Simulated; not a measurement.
# WNi2As2, HSE06: a self-consistent calculation at fixed positions

Program: an electronic-structure code (development build), plane waves with its own PAW datasets. The cell is a known structure type with other elements put in, then strained and with its atoms displaced. It was generated, and needn't be a real material.

## Input

Lengths are in Å, energies in eV and positions fractional. Keys for the starting density, mixing and convergence are left out.

```yaml
crystal:
  lattice:
    - [-0.132043, 3.700354, -0.030784]
    - [3.603827, -0.132043, -0.049634]
    - [1.796109, 1.821503, -4.593415]
  atoms:
    - { symbol: W, position: [0.965969, 0.009857, 0.00259], spin: 1.0 }
    - { symbol: Ni, position: [0.744751, 0.235258, 0.498707], spin: 2.0 }
    - { symbol: Ni, position: [0.248287, 0.757335, 0.498555], spin: 2.0 }
    - { symbol: As, position: [0.36365, 0.387906, 0.25202] }
    - { symbol: As, position: [0.617914, 0.643178, 0.745677] }
kpoints:
  mp_grid: { grid: [5, 5, 4], shift: [0, 0, 0] }
magnetization:
  spin_polarized: true
scf:
  occupations: { method: fermi_dirac }
hamiltonian:
  pseudopotentials: { kind: paw }
  xc: hse06
basis:
  ecutwfc: 420
```

## Result

- Free energy: -31772.0900 eV per cell, -6354.4180 eV per atom (its zero depends on the PAW datasets)
- Energy extrapolated to zero smearing: -31772.0640 eV per cell
- Valence electrons: 80
- k-points at the start of the run: 51
- Spin: collinear
- Total spin moment of the cell: about 1.4 μB

Electrons near each atom are the smooth valence density's integral over a sphere (radii in Å: W 1.40, Ni 1.38, As 1.40). The spheres may overlap, only waves up to 11 Å⁻¹ are summed, and the values aren't ionic charges. The spin moments are the program's own, from other spheres that don't overlap.

| Atom | Electrons | Spin moment, μB |
|---|---|---|
| W 1 | 12.32 | 1.07 |
| Ni 2 | 19.06 | 0.03 |
| Ni 3 | 19.01 | 0.03 |
| As 4 | 15.31 | 0.00 |
| As 5 | 15.35 | 0.00 |

Long-wave Fourier components of the smooth valence density, as its integral over the cell times exp(-iG·r), in electrons:

| h k l | d, Å | Re | Im |
|---|---|---|---|
| 0 0 1 | 4.551 | -21.8 | -0.45 |
| 1 0 1 | 3.443 | -6.67 | 0.70 |
| 1 0 0 | 3.401 | -7.23 | 0.92 |
| 0 1 1 | 3.377 | -8.85 | 0.66 |
| 0 1 0 | 3.313 | -4.62 | 0.99 |
| 1 -1 0 | 2.675 | -1.46 | 4.68 |
| 1 1 1 | 2.487 | -1.58 | -1.12 |
| 1 0 2 | 2.365 | 17.1 | 1.85 |
| 0 1 2 | 2.352 | 18.9 | -1.44 |
| 1 0 -1 | 2.324 | 17.3 | 1.81 |
| 1 -1 -1 | 2.314 | 28.2 | 1.17 |
| 1 -1 1 | 2.299 | 27.9 | 1.37 |
| 0 1 -1 | 2.288 | 15.2 | -1.50 |
| 0 0 2 | 2.276 | 12.1 | 0.00 |

This state isn't known to be the ground state.
